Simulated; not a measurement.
# BrTl2O4Yb, PBE: a self-consistent calculation at fixed positions

Program: an electronic-structure code (development build), plane waves with its own PAW datasets. The cell is a known structure type with other elements put in, then strained and with its atoms displaced. It was generated, and needn't be a real material.

## Input

Lengths are in Å, energies in eV and positions fractional. Keys for the starting density, mixing and convergence are left out.

```yaml
crystal:
  lattice:
    - [3.907501, -0.047681, -0.009376]
    - [-0.047681, 3.821005, 0.013791]
    - [-0.02224, 0.032713, 8.987933]
  atoms:
    - { symbol: Br, position: [0.958741, 0.021436, 0.515295] }
    - { symbol: Tl, position: [0.527119, 0.48331, 0.734201] }
    - { symbol: Tl, position: [0.51662, 0.466897, 0.286126] }
    - { symbol: O, position: [0.522689, 0.934319, 0.860156] }
    - { symbol: O, position: [0.004372, 0.443456, 0.861426] }
    - { symbol: O, position: [0.524984, 0.046433, 0.14581] }
    - { symbol: O, position: [0.994007, 0.506419, 0.148655] }
    - { symbol: Yb, position: [0.020964, 0.048327, 0.00519], spin: -2.27 }
kpoints:
  mp_grid: { grid: [5, 5, 2], shift: [0.5, 0.5, 0.0] }
magnetization:
  spin_polarized: true
scf:
  occupations: { method: cold, width: 0.0931 }
  lower_state_search: "off"
hamiltonian:
  pseudopotentials: { kind: paw }
  xc: pbe
basis:
  ecutwfc: 420
```

## Result

- Free energy: -41734.2076 eV per cell, -5216.7760 eV per atom (its zero depends on the PAW datasets)
- Valence electrons: 81
- Spin: collinear
- Total spin moment of the cell: about -1.3 μB

Electrons near each atom are the smooth valence density's integral over a sphere (radii in Å: Br 1.40, Tl 1.40, O 0.95, Yb 1.40). The spheres may overlap, only waves up to 11 Å⁻¹ are summed, and the values aren't ionic charges. The spin moments are the program's own, from other spheres that don't overlap.

| Atom | Electrons | Spin moment, μB |
|---|---|---|
| Br 1 | 5.99 | 0.01 |
| Tl 2 | 11.28 | 0.00 |
| Tl 3 | 11.26 | 0.00 |
| O 4 | 5.62 | -0.08 |
| O 5 | 5.68 | -0.13 |
| O 6 | 5.63 | -0.11 |
| O 7 | 5.59 | -0.17 |
| Yb 8 | 22.27 | -0.82 |

Long-wave Fourier components of the smooth valence density, as its integral over the cell times exp(-iG·r), in electrons:

| h k l | d, Å | Re | Im |
|---|---|---|---|
| 0 0 1 | 8.988 | 27.1 | -0.26 |
| 0 0 2 | 4.494 | 1.61 | 0.34 |
| 1 0 0 | 3.907 | 5.61 | 2.55 |
| 0 1 0 | 3.820 | 4.63 | -9.68 |
| 1 0 -1 | 3.589 | 17.2 | -2.33 |
| 1 0 1 | 3.577 | 16.4 | -3.11 |
| 0 1 1 | 3.525 | 13.7 | -5.26 |
| 0 1 -1 | 3.507 | 17.8 | -4.59 |
| 0 0 3 | 2.996 | 3.65 | -0.81 |
| 1 0 -2 | 2.955 | 30.9 | -0.36 |
| 1 0 2 | 2.941 | 31.2 | -6.57 |
| 0 1 2 | 2.921 | 29.3 | -6.07 |
| 0 1 -2 | 2.900 | 31.4 | 0.05 |
| 1 -1 0 | 2.766 | 13.5 | 2.90 |

This state isn't known to be the ground state.
